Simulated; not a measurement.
# HoBRh3, PBE: a self-consistent calculation at fixed positions

Program: an electronic-structure code (development build), plane waves with its own PAW datasets. The cell is a known structure type with other elements put in, then strained and with its atoms displaced. It was generated, and needn't be a real material.

## Input

Lengths are in Å, energies in eV and positions fractional. Keys for the starting density, mixing and convergence are left out.

```yaml
crystal:
  lattice:
    - [4.176913, 0.092823, -0.037487]
    - [0.092823, 4.162123, -0.011174]
    - [-0.037487, -0.011174, 4.179594]
  atoms:
    - { symbol: Ho, position: [0.008097, 0.002114, 0.006804] }
    - { symbol: B, position: [0.512959, 0.48234, 0.453963] }
    - { symbol: Rh, position: [0.01486, 0.449245, 0.477277] }
    - { symbol: Rh, position: [0.528481, 0.019654, 0.561915] }
    - { symbol: Rh, position: [0.50815, 0.51175, 0.002529] }
kpoints:
  mp_grid: { grid: [4, 4, 4], shift: [0.0, 0.0, 0.5] }
magnetization:
  spin_polarized: false
scf:
  occupations: { method: fermi_dirac }
  lower_state_search: "off"
hamiltonian:
  pseudopotentials: { kind: paw }
  xc: pbe
basis:
  ecutwfc: 420
```

## Result

- Free energy: -30683.9341 eV per cell, -6136.7868 eV per atom (its zero depends on the PAW datasets)
- Energy extrapolated to zero smearing: -30683.5305 eV per cell
- Valence electrons: 75
- k-points at the start of the run: 32
- Spin: not polarised

Electrons near each atom are the smooth valence density's integral over a sphere (radii in Å: Ho 1.40, B 1.15, Rh 1.40). The spheres may overlap, only waves up to 11 Å⁻¹ are summed, and the values aren't ionic charges.

| Atom | Electrons |
|---|---|
| Ho 1 | 19.14 |
| B 2 | 3.58 |
| Rh 3 | 16.50 |
| Rh 4 | 16.53 |
| Rh 5 | 16.55 |

Long-wave Fourier components of the smooth valence density, as its integral over the cell times exp(-iG·r), in electrons:

| h k l | d, Å | Re | Im |
|---|---|---|---|
| 0 0 1 | 4.179 | 2.28 | 1.64 |
| 1 0 0 | 4.173 | 1.25 | 1.14 |
| 0 1 0 | 4.159 | 1.70 | -5.28 |
| 1 1 0 | 3.014 | 4.86 | -1.35 |
| 1 0 -1 | 2.980 | 4.14 | 4.45 |
| 0 1 -1 | 2.955 | 4.35 | -0.19 |
| 0 1 1 | 2.941 | 4.30 | 10.7 |
| 1 0 1 | 2.927 | 2.42 | -6.38 |
| 1 -1 0 | 2.883 | 4.92 | 4.20 |
| 1 1 -1 | 2.463 | 37.0 | 0.54 |
| 1 1 1 | 2.426 | 33.8 | -5.19 |
| 1 -1 -1 | 2.383 | 34.1 | -0.82 |
| 1 -1 1 | 2.363 | 34.3 | -6.77 |
| 0 0 2 | 2.090 | 29.3 | -3.70 |

This state isn't known to be the ground state.
